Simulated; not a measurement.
# Cd4Pd2O8, a composed functional: a self-consistent calculation at fixed positions

Program: an electronic-structure code (development build), plane waves with its own PAW datasets. The cell is a known structure type with other elements put in, at an estimated volume. It was generated, and needn't be a real material.

## Input

Lengths are in Å, energies in eV and positions fractional. Keys for the starting density, mixing and convergence are left out.

```yaml
crystal:
  lattice:
    - [0.0, 4.625178, 4.625178]
    - [4.625178, 0.0, 4.625178]
    - [4.625178, 4.625178, 0.0]
  atoms:
    - { symbol: Cd, position: [0.5, 0.5, 0.5] }
    - { symbol: Cd, position: [0.0, 0.5, 0.5] }
    - { symbol: Cd, position: [0.5, 0.5, 0.0] }
    - { symbol: Cd, position: [0.5, 0.0, 0.5] }
    - { symbol: Pd, position: [0.875, 0.875, 0.875] }
    - { symbol: Pd, position: [0.125, 0.125, 0.125] }
    - { symbol: O, position: [0.25, 0.25, 0.25] }
    - { symbol: O, position: [0.25, 0.75, 0.75] }
    - { symbol: O, position: [0.25, 0.25, 0.75] }
    - { symbol: O, position: [0.75, 0.25, 0.75] }
    - { symbol: O, position: [0.75, 0.25, 0.25] }
    - { symbol: O, position: [0.75, 0.75, 0.75] }
    - { symbol: O, position: [0.25, 0.75, 0.25] }
    - { symbol: O, position: [0.75, 0.75, 0.25] }
kpoints:
  mp_grid: { grid: [4, 4, 4], shift: [0.0, 0.0, 0.0] }
magnetization:
  spin_polarized: false
scf:
  occupations: { method: gaussian, width: 0.0184 }
  lower_state_search: "off"
hamiltonian:
  pseudopotentials: { kind: paw }
  xc: { exchange: slater, correlation: lda }
basis:
  ecutwfc: 420
```

## Result

- Free energy: -50588.0097 eV per cell, -3613.4293 eV per atom (its zero depends on the PAW datasets)
- Energy extrapolated to zero smearing: -50588.0085 eV per cell
- Valence electrons: 164
- k-points at the start of the run: 8
- Spin: not polarised

Electrons near each atom are the smooth valence density's integral over a sphere (radii in Å: Cd 1.40, Pd 1.40, O 0.95). The spheres may overlap, only waves up to 11 Å⁻¹ are summed, and the values aren't ionic charges.

| Atom | Electrons |
|---|---|
| Cd 1 | 18.74 |
| Cd 2 | 18.74 |
| Cd 3 | 18.74 |
| Cd 4 | 18.74 |
| Pd 5 | 17.36 |
| Pd 6 | 17.36 |
| O 7 | 5.50 |
| O 8 | 5.50 |
| O 9 | 5.50 |
| O 10 | 5.50 |
| O 11 | 5.50 |
| O 12 | 5.50 |
| O 13 | 5.50 |
| O 14 | 5.50 |

Long-wave Fourier components of the smooth valence density, as its integral over the cell times exp(-iG·r), in electrons:

| h k l | d, Å | Re | Im |
|---|---|---|---|
| 0 0 1 | 5.341 | -12.9 | 0.00 |
| 0 1 0 | 5.341 | -12.9 | 0.00 |
| 1 0 0 | 5.341 | -12.9 | 0.00 |
| 1 1 1 | 5.341 | 12.9 | 0.00 |
| 0 1 -1 | 3.271 | 24.1 | 0.00 |
| 1 0 -1 | 3.271 | 24.1 | 0.00 |
| 1 1 2 | 3.271 | -24.1 | 0.00 |
| 1 -1 0 | 3.271 | 24.1 | 0.00 |
| 1 2 1 | 3.271 | -24.1 | 0.00 |
| 2 1 1 | 3.271 | -24.1 | 0.00 |
| 0 1 2 | 2.789 | -40.8 | 0.00 |
| 0 2 1 | 2.789 | -40.8 | 0.00 |
| 1 0 2 | 2.789 | -40.8 | 0.00 |
| 1 1 -1 | 2.789 | 40.8 | 0.00 |

This state isn't known to be the ground state.
